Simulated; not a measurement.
# Tb3As3Rh3, r2SCAN +U: a self-consistent calculation at fixed positions

Program: an electronic-structure code (development build), plane waves with its own PAW datasets. The cell is a known structure type with other elements put in, then strained and with its atoms displaced. It was generated, and needn't be a real material.

## Input

Lengths are in Å, energies in eV and positions fractional. Keys for the starting density, mixing and convergence are left out.

```yaml
crystal:
  lattice:
    - [3.596566, 6.231364, -0.005205]
    - [-3.596744, 6.231467, 0.002995]
    - [-0.00428, -0.000666, 3.751328]
  atoms:
    - { symbol: Tb, position: [0.53986, 0.427332, 0.536596] }
    - { symbol: Tb, position: [0.419198, 0.954947, 0.533792] }
    - { symbol: Tb, position: [0.006306, 0.573158, 0.467496] }
    - { symbol: As, position: [0.244217, 0.756327, 0.930632] }
    - { symbol: As, position: [0.759263, 0.0042, 0.008603] }
    - { symbol: As, position: [0.017983, 0.232597, 0.948646] }
    - { symbol: Rh, position: [0.002383, 0.983517, 0.502693] }
    - { symbol: Rh, position: [0.300182, 0.356832, 0.990516] }
    - { symbol: Rh, position: [0.686851, 0.640541, 0.963728] }
kpoints:
  mp_grid: { grid: [3, 3, 5], shift: [0.0, 0.0, 0.0] }
magnetization:
  spin_polarized: false
scf:
  occupations: { method: fermi_dirac }
hamiltonian:
  pseudopotentials: { kind: paw }
  xc: r2scan
  hubbard:
    projectors: all-electron-ortho-atomic
    sites: [{ species: As, l: p, u_eff: 4.01 }]
basis:
  ecutwfc: 500
```

## Result

- Free energy: -63692.5567 eV per cell, -7076.9507 eV per atom (its zero depends on the PAW datasets)
- Energy extrapolated to zero smearing: -63692.3948 eV per cell
- Valence electrons: 153
- k-points at the start of the run: 23
- Spin: not polarised

Electrons near each atom are the smooth valence density's integral over a sphere (radii in Å: Tb 1.40, As 1.40, Rh 1.40). The spheres may overlap, only waves up to 11 Å⁻¹ are summed, and the values aren't ionic charges.

| Atom | Electrons |
|---|---|
| Tb 1 | 16.99 |
| Tb 2 | 16.94 |
| Tb 3 | 17.03 |
| As 4 | 14.49 |
| As 5 | 14.21 |
| As 6 | 14.27 |
| Rh 7 | 16.57 |
| Rh 8 | 16.52 |
| Rh 9 | 16.43 |

Eigenvalues of the Hubbard occupation matrices (for one spin):

- As 4 4p: 0.55 0.61 0.63
- As 5 4p: 0.55 0.63 0.65
- As 6 4p: 0.54 0.63 0.64

Long-wave Fourier components of the smooth valence density, as its integral over the cell times exp(-iG·r), in electrons:

| h k l | d, Å | Re | Im |
|---|---|---|---|
| 1 1 0 | 6.231 | 4.24 | 0.04 |
| 0 1 0 | 6.230 | -2.35 | 5.80 |
| 1 0 0 | 6.230 | 5.34 | -6.78 |
| 0 0 1 | 3.751 | 5.60 | 14.9 |
| 1 2 0 | 3.598 | 17.9 | -5.56 |
| 2 1 0 | 3.597 | 3.32 | 2.31 |
| 1 -1 0 | 3.597 | 12.3 | 3.84 |
| 1 0 -1 | 3.217 | -2.53 | 7.82 |
| 0 1 1 | 3.216 | -4.65 | -5.31 |
| 1 1 -1 | 3.214 | -13.3 | -6.60 |
| 1 1 1 | 3.213 | 2.90 | 5.58 |
| 0 1 -1 | 3.211 | -2.52 | -5.83 |
| 1 0 1 | 3.211 | 5.76 | -2.24 |
| 2 2 0 | 3.116 | 7.21 | 9.31 |

This state isn't known to be the ground state.
